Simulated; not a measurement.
# As2Ge2, PBE: a self-consistent calculation at fixed positions

Program: an electronic-structure code (development build), plane waves with its own PAW datasets. The cell is a known structure type with other elements put in, at an estimated volume. It was generated, and needn't be a real material.

## Input

Lengths are in Å, energies in eV and positions fractional. Keys for the starting density, mixing and convergence are left out.

```yaml
crystal:
  lattice:
    - [4.010965, 0.0, 0.0]
    - [2.005482, -5.000211, 0.0]
    - [0.0, 0.0, -3.672938]
  atoms:
    - { symbol: As, position: [0.1413, 0.7174, 0.75] }
    - { symbol: As, position: [0.8587, 0.2826, 0.25] }
    - { symbol: Ge, position: [0.422, 0.156, 0.75] }
    - { symbol: Ge, position: [0.578, 0.844, 0.25] }
kpoints:
  mp_grid: { grid: [5, 4, 5], shift: [0.0, 0.5, 0.0] }
magnetization:
  spin_polarized: false
scf:
  occupations: { method: methfessel_paxton, width: 0.0144 }
  lower_state_search: "off"
hamiltonian:
  pseudopotentials: { kind: paw }
  xc: pbe
basis:
  ecutwfc: 420
```

## Result

- Free energy: -18300.0255 eV per cell, -4575.0064 eV per atom (its zero depends on the PAW datasets)
- Energy extrapolated to zero smearing: -18300.0254 eV per cell
- Valence electrons: 58
- k-points at the start of the run: 30
- Spin: not polarised

Electrons near each atom are the smooth valence density's integral over a sphere (radii in Å: As 1.40, Ge 1.40). The spheres may overlap, only waves up to 11 Å⁻¹ are summed, and the values aren't ionic charges.

| Atom | Electrons |
|---|---|
| As 1 | 13.84 |
| As 2 | 13.84 |
| Ge 3 | 13.09 |
| Ge 4 | 13.09 |

Long-wave Fourier components of the smooth valence density, as its integral over the cell times exp(-iG·r), in electrons:

| h k l | d, Å | Re | Im |
|---|---|---|---|
| 0 1 0 | 5.000 | 8.11 | 0.00 |
| 1 0 0 | 3.723 | -4.69 | 0.00 |
| 1 1 0 | 3.723 | -4.70 | 0.00 |
| 0 1 1 | 2.960 | -3.56 | 0.00 |
| 0 1 -1 | 2.960 | 3.56 | 0.00 |
| 1 0 1 | 2.615 | 22.4 | 0.00 |
| 1 0 -1 | 2.615 | -22.4 | 0.00 |
| 1 1 1 | 2.615 | -22.4 | 0.00 |
| 1 1 -1 | 2.615 | 22.4 | 0.00 |
| 1 2 0 | 2.564 | -17.7 | 0.00 |
| 1 -1 0 | 2.564 | -17.6 | 0.00 |
| 0 2 0 | 2.500 | -22.5 | 0.00 |
| 1 2 1 | 2.102 | -22.0 | 0.00 |
| 1 2 -1 | 2.102 | 22.0 | 0.00 |

This state isn't known to be the ground state.
